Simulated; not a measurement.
# Zn2Tb2, PBE +U: a self-consistent calculation at fixed positions

Program: an electronic-structure code (development build), plane waves with its own PAW datasets. The cell matches entry 1540130 of the Crystallography Open Database, at 0.963 times its volume per atom.

## Input

Lengths are in Å, energies in eV and positions fractional. Keys for the starting density, mixing and convergence are left out.

```yaml
crystal:
  lattice:
    - [3.53067587, 0.0, 0.0]
    - [0.0, 7.06135173, 0.0]
    - [0.0, 0.0, 3.53067587]
  atoms:
    - { symbol: Zn, position: [0.5, 0.25, 0.5] }
    - { symbol: Zn, position: [0.5, 0.75, 0.5] }
    - { symbol: Tb, position: [0.0, 0.0, 0.0], spin: 6.0 }
    - { symbol: Tb, position: [0.0, 0.5, 0.0], spin: 6.0 }
kpoints:
  mp_grid: { grid: [5, 3, 5], shift: [0.0, 0.0, 0.0] }
magnetization:
  spin_polarized: true
scf:
  occupations: { method: tetrahedron }
hamiltonian:
  pseudopotentials: { kind: paw }
  xc: pbe
  hubbard:
    projectors: all-electron-ortho-atomic
    sites: [{ species: Tb, l: f, u: 4.61, j: 0.87 }]
basis:
  ecutwfc: 420
```

## Result

- Free energy: -26526.2764 eV per cell, -6631.5691 eV per atom (its zero depends on the PAW datasets)
- Valence electrons: 62
- k-points at the start of the run: 38 (the crystal's symmetry wasn't imposed)
- Spin: collinear
- Total spin moment of the cell: about 13.4 μB

Electrons near each atom are the smooth valence density's integral over a sphere (radii in Å: Zn 1.40, Tb 1.40). The spheres may overlap, only waves up to 11 Å⁻¹ are summed, and the values aren't ionic charges. The spin moments are the program's own, from other spheres that don't overlap.

| Atom | Electrons | Spin moment, μB |
|---|---|---|
| Zn 1 | 11.33 | 0.06 |
| Zn 2 | 11.33 | 0.06 |
| Tb 3 | 16.82 | 6.30 |
| Tb 4 | 16.82 | 6.30 |

Long-wave Fourier components of the smooth valence density, as its integral over the cell times exp(-iG·r), in electrons:

| h k l | d, Å | Re | Im |
|---|---|---|---|
| 0 0 1 | 3.531 | 7.33 | 0.00 |
| 1 0 0 | 3.531 | 7.33 | 0.00 |
| 0 2 0 | 3.531 | 7.34 | 0.00 |
| 1 0 1 | 2.497 | 34.5 | 0.00 |
| 1 0 -1 | 2.497 | 34.5 | 0.00 |
| 0 2 1 | 2.497 | 34.5 | 0.00 |
| 0 2 -1 | 2.497 | 34.5 | 0.00 |
| 1 2 0 | 2.497 | 34.5 | 0.00 |
| 1 -2 0 | 2.497 | 34.5 | 0.00 |
| 1 2 1 | 2.038 | 2.85 | 0.00 |
| 1 2 -1 | 2.038 | 2.85 | 0.00 |
| 1 -2 1 | 2.038 | 2.85 | 0.00 |
| 1 -2 -1 | 2.038 | 2.85 | 0.00 |
| 0 0 2 | 1.765 | 24.0 | 0.00 |

This state isn't known to be the ground state. An open f shell has many self-consistent states, and a run often ends in a higher one.
